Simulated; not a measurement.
# Sc2Fe4, PBE with spin-orbit coupling: a self-consistent calculation at fixed positions

Program: an electronic-structure code (development build), plane waves with its own PAW datasets. The cell is strained, with displaced atoms. It was generated, and needn't be a real material.

## Input

Lengths are in Å, energies in eV and positions fractional. Keys for the starting density, mixing and convergence are left out.

```yaml
crystal:
  lattice:
    - [-0.033612, 3.509247, 3.379049]
    - [3.476658, -0.066106, 3.411543]
    - [3.436065, 3.501148, -0.025513]
  atoms:
    - { symbol: Sc, position: [0.005843, 0.00179, 0.006724] }
    - { symbol: Sc, position: [0.240537, 0.260397, 0.253828] }
    - { symbol: Fe, position: [0.614062, 0.625929, 0.640143], spin: 4, spin_axis: [0.70043, 0.7137, -0.0052] }
    - { symbol: Fe, position: [0.114976, 0.620533, 0.631], spin: -4, spin_axis: [0.70043, 0.7137, -0.0052] }
    - { symbol: Fe, position: [0.632715, 0.620306, 0.128251], spin: 4, spin_axis: [0.70043, 0.7137, -0.0052] }
    - { symbol: Fe, position: [0.623716, 0.14758, 0.610491], spin: -4, spin_axis: [0.70043, 0.7137, -0.0052] }
kpoints:
  mp_grid: { grid: [5, 5, 5], shift: [0.5, 0.5, 0.5] }
magnetization:
  noncollinear: true
  spin_orbit: true
scf:
  occupations: { method: gaussian, width: 0.2859 }
hamiltonian:
  pseudopotentials: { kind: paw_fr }
  xc: pbe
basis:
  ecutwfc: 420
```

## Result

- Free energy: -22196.0760 eV per cell, -3699.3460 eV per atom (its zero depends on the PAW datasets)
- Energy extrapolated to zero smearing: -22195.9783 eV per cell
- Valence electrons: 86
- k-points at the start of the run: 125
- Spin: spinor wavefunctions
- Total spin moment of the cell: about (2.5, 4.7, 1.2) μB

Electrons near each atom are the smooth valence density's integral over a sphere (radii in Å: Sc 1.40, Fe 1.40). The spheres may overlap, only waves up to 11 Å⁻¹ are summed, and the values aren't ionic charges. The spin moments are the program's own, under a smooth weight round each atom that overlaps its neighbours', so an atom can show some of a neighbour's spin and they needn't add up to the total.

| Atom | Electrons | Spin moment (x, y, z), μB |
|---|---|---|
| Sc 1 | 9.72 | -0.15, -0.29, -0.08 |
| Sc 2 | 9.73 | -0.15, -0.28, -0.07 |
| Fe 3 | 16.02 | 0.73, 1.39, 0.36 |
| Fe 4 | 16.02 | 0.73, 1.40, 0.37 |
| Fe 5 | 16.02 | 0.73, 1.39, 0.37 |
| Fe 6 | 16.00 | 0.73, 1.41, 0.37 |

Long-wave Fourier components of the smooth valence density, as the integral over the cell of the density times exp(-iG·r), in electrons:

| h k l | d, Å | Re | Im |
|---|---|---|---|
| 0 1 0 | 4.062 | -13.2 | 8.97 |
| 1 0 0 | 4.011 | -9.93 | 10.8 |
| 0 0 1 | 4.000 | -10.6 | 10.5 |
| 1 1 1 | 3.962 | -10.4 | -11.4 |
| 1 0 1 | 3.537 | 1.44 | -0.79 |
| 0 1 1 | 3.473 | -0.84 | 0.31 |
| 1 1 0 | 3.408 | 1.06 | -0.43 |
| 1 -1 0 | 2.505 | 10.7 | -1.40 |
| 0 1 -1 | 2.475 | 10.7 | 3.34 |
| 1 1 2 | 2.452 | 10.4 | 1.54 |
| 1 2 1 | 2.434 | 10.4 | 1.91 |
| 2 1 1 | 2.434 | 10.3 | -3.23 |
| 1 0 -1 | 2.430 | 10.2 | 0.53 |
| 1 -1 1 | 2.145 | 18.3 | -16.1 |

This state isn't known to be the ground state.
